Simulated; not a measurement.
# LaSi2Co2, a composed functional: a self-consistent calculation at fixed positions

Program: an electronic-structure code (development build), plane waves with its own PAW datasets. The cell is strained, with displaced atoms. It was generated, and needn't be a real material.

## Input

Lengths are in Å, energies in eV and positions fractional. Keys for the starting density, mixing and convergence are left out.

```yaml
crystal:
  lattice:
    - [0.022038, 3.918225, -0.021337]
    - [3.845687, 0.022038, 0.025476]
    - [1.901906, 1.996895, -4.865838]
  atoms:
    - { symbol: La, position: [0.989312, 0.972592, 0.996167] }
    - { symbol: Si, position: [0.342828, 0.442154, 0.244751] }
    - { symbol: Si, position: [0.630472, 0.684684, 0.769543] }
    - { symbol: Co, position: [0.73052, 0.213545, 0.560893] }
    - { symbol: Co, position: [0.219997, 0.730352, 0.527791] }
kpoints:
  mp_grid: { grid: [3, 3, 2], shift: [0, 0, 0] }
magnetization:
  spin_polarized: false
scf:
  occupations: { method: fermi_dirac }
hamiltonian:
  pseudopotentials: { kind: paw }
  xc:
    exchange: pbe
    correlation: pbe
    exx: [{ coeff: 0.181, omega: 1.017 }, { coeff: 0.039 }]
basis:
  ecutwfc: 420
```

## Result

The hybrid ran on the mesh above. Its free energy and density were then corrected to a 5×5×4 mesh, by adding the change that a PBE run showed between the two meshes.

- Free energy: -17775.3632 eV per cell, -3555.0726 eV per atom (its zero depends on the PAW datasets)
- Valence electrons: 53
- k-points at the start of the run: 10
- Spin: not polarised

Electrons near each atom are the smooth valence density's integral over a sphere (radii in Å: La 1.40, Si 1.40, Co 1.39). The spheres may overlap, only waves up to 11 Å⁻¹ are summed, and the values aren't ionic charges.

| Atom | Electrons |
|---|---|
| La 1 | 8.50 |
| Si 2 | 3.88 |
| Si 3 | 4.60 |
| Co 4 | 17.27 |
| Co 5 | 17.17 |

Long-wave Fourier components of the smooth valence density, as its integral over the cell times exp(-iG·r), in electrons:

| h k l | d, Å | Re | Im |
|---|---|---|---|
| 0 0 1 | 4.867 | -21.2 | 8.45 |
| 1 0 1 | 3.648 | -1.26 | 0.83 |
| 1 0 0 | 3.621 | 4.19 | 0.35 |
| 0 1 0 | 3.593 | 4.50 | 2.18 |
| 0 1 1 | 3.560 | 4.35 | 1.99 |
| 1 1 1 | 2.760 | -19.3 | -1.11 |
| 1 -1 0 | 2.729 | -19.3 | 1.01 |
| 1 0 2 | 2.513 | 8.36 | -1.86 |
| 0 1 -1 | 2.496 | 0.14 | -1.45 |
| 1 0 -1 | 2.486 | 4.97 | 0.91 |
| 0 1 2 | 2.464 | -0.14 | 1.53 |
| 0 0 2 | 2.434 | 20.0 | -11.3 |
| 1 1 0 | 2.403 | 23.2 | 7.86 |
| 1 1 2 | 2.399 | 23.7 | -4.23 |

This state isn't known to be the ground state.
